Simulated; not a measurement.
# HfF6Rb2, a composed functional: a self-consistent calculation at fixed positions

Program: an electronic-structure code (development build), plane waves with its own PAW datasets. The cell is a slab in vacuum. It was generated, and needn't be a real material.

## Input

Lengths are in Å, energies in eV and positions fractional. Keys for the starting density, mixing and convergence are left out.

```yaml
crystal:
  lattice:
    - [6.089522, 0.0, 0.0]
    - [-0.070527, 4.899858, 0.0]
    - [0.0, 0.0, 20.66196995]
  atoms:
    - { symbol: Hf, position: [0.752031, 0.981562, 0.49736005] }
    - { symbol: F, position: [0.500908, 0.18856, 0.54632166] }
    - { symbol: F, position: [0.994761, 0.193065, 0.54293233] }
    - { symbol: F, position: [0.747682, 0.203182, 0.41523348] }
    - { symbol: F, position: [0.014375, 0.783173, 0.45620584] }
    - { symbol: F, position: [0.752332, 0.784511, 0.58608342] }
    - { symbol: F, position: [0.50569, 0.776282, 0.45451294] }
    - { symbol: Rb, position: [0.256344, 0.679591, 0.58861619] }
    - { symbol: Rb, position: [0.251368, 0.300527, 0.41138381] }
kpoints:
  mp_grid: { grid: [3, 4, 1], shift: [0.0, 0.0, 0.0] }
magnetization:
  spin_polarized: false
scf:
  occupations: { method: fermi_dirac }
  lower_state_search: "off"
hamiltonian:
  pseudopotentials: { kind: paw }
  xc:
    exchange: { pbe: { weight: 1.0, kappa: 1.23, mu: 0.1362 } }
    correlation: pbe
efield:
  axis: 3
  dipole_correction: true
basis:
  ecutwfc: 420
```

## Result

- Free energy: -26864.2348 eV per cell, -2984.9150 eV per atom (its zero depends on the PAW datasets)
- Energy extrapolated to zero smearing: -26864.2348 eV per cell
- Valence electrons: 86
- k-points at the start of the run: 7
- Spin: not polarised

Electrons near each atom are the smooth valence density's integral over a sphere (radii in Å: Hf 1.40, F 0.96, Rb 1.40). The spheres may overlap, only waves up to 11 Å⁻¹ are summed, and the values aren't ionic charges.

| Atom | Electrons |
|---|---|
| Hf 1 | 24.32 |
| F 2 | 6.70 |
| F 3 | 6.72 |
| F 4 | 6.72 |
| F 5 | 6.71 |
| F 6 | 6.70 |
| F 7 | 6.73 |
| Rb 8 | 7.44 |
| Rb 9 | 7.44 |

Long-wave Fourier components of the smooth valence density, as its integral over the cell times exp(-iG·r), in electrons:

| h k l | d, Å | Re | Im |
|---|---|---|---|
| 0 0 1 | 20.662 | -79.5 | -0.35 |
| 0 0 2 | 10.331 | 62.2 | 0.73 |
| 0 0 3 | 6.887 | -39.5 | -1.13 |
| 1 0 0 | 6.089 | -0.08 | 22.2 |
| 1 0 1 | 5.841 | 0.10 | -22.3 |
| 1 0 -1 | 5.841 | -0.17 | -22.2 |
| 1 0 2 | 5.246 | 0.01 | 22.3 |
| 1 0 -2 | 5.246 | 0.67 | 22.0 |
| 0 0 4 | 5.165 | 17.9 | 1.54 |
| 0 1 0 | 4.900 | 27.1 | 2.97 |
| 0 1 1 | 4.768 | -32.6 | -3.25 |
| 0 1 -1 | 4.768 | -21.3 | -2.59 |
| 1 0 3 | 4.562 | -0.15 | -21.6 |
| 1 0 -3 | 4.562 | -1.33 | -21.2 |

This state isn't known to be the ground state.
